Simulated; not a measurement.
# Au2Si2Ce, r2SCAN: a self-consistent calculation at fixed positions

Program: an electronic-structure code (development build), plane waves with its own PAW datasets. The cell is strained, with displaced atoms. It was generated, and needn't be a real material.

## Input

Lengths are in Å, energies in eV and positions fractional. Keys for the starting density, mixing and convergence are left out.

```yaml
crystal:
  lattice:
    - [-0.011288, 4.218064, -0.034019]
    - [4.24326, -0.011288, -0.000383]
    - [2.11644, 2.143776, -5.11794]
  atoms:
    - { symbol: Au, position: [0.757072, 0.218756, 0.48642] }
    - { symbol: Au, position: [0.238799, 0.757228, 0.487498] }
    - { symbol: Si, position: [0.418904, 0.370422, 0.229181] }
    - { symbol: Si, position: [0.602879, 0.599593, 0.777584] }
    - { symbol: Ce, position: [0.00075, 0.977674, 0.990618] }
kpoints:
  mp_grid: { grid: [5, 5, 4], shift: [0.5, 0.0, 0.5] }
magnetization:
  spin_polarized: false
scf:
  occupations: { method: fermi_dirac }
  lower_state_search: standard
hamiltonian:
  pseudopotentials: { kind: paw }
  xc: r2scan
basis:
  ecutwfc: 500
```

## Result

- Free energy: -34197.6888 eV per cell, -6839.5378 eV per atom (its zero depends on the PAW datasets)
- Energy extrapolated to zero smearing: -34197.5941 eV per cell
- Valence electrons: 58
- k-points at the start of the run: 50
- Spin: not polarised

Electrons near each atom are the smooth valence density's integral over a sphere (radii in Å: Au 1.40, Si 1.40, Ce 1.40). The spheres may overlap, only waves up to 11 Å⁻¹ are summed, and the values aren't ionic charges.

| Atom | Electrons |
|---|---|
| Au 1 | 18.16 |
| Au 2 | 18.14 |
| Si 3 | 3.79 |
| Si 4 | 3.63 |
| Ce 5 | 9.30 |

Long-wave Fourier components of the smooth valence density, as the integral over the cell of the density times exp(-iG·r), in electrons:

| h k l | d, Å | Re | Im |
|---|---|---|---|
| 0 0 1 | 5.100 | -22.5 | -2.13 |
| 1 0 1 | 3.920 | 2.48 | 0.45 |
| 0 1 1 | 3.918 | 0.03 | 0.54 |
| 0 1 0 | 3.917 | 7.02 | 0.92 |
| 1 0 0 | 3.876 | 4.93 | 0.22 |
| 1 -1 0 | 2.999 | -16.6 | 0.43 |
| 1 1 1 | 2.983 | -16.6 | -3.11 |
| 1 0 2 | 2.668 | 5.47 | 0.50 |
| 0 1 2 | 2.654 | 6.67 | 1.57 |
| 0 1 -1 | 2.653 | 1.79 | 0.39 |
| 1 0 -1 | 2.627 | 2.69 | -0.15 |
| 1 -1 1 | 2.598 | 23.4 | 0.11 |
| 1 1 2 | 2.588 | 22.8 | 5.89 |
| 1 -1 -1 | 2.573 | 23.2 | -3.55 |

This state isn't known to be the ground state. Spin polarisation was switched off, and a magnetic state may lie much lower.
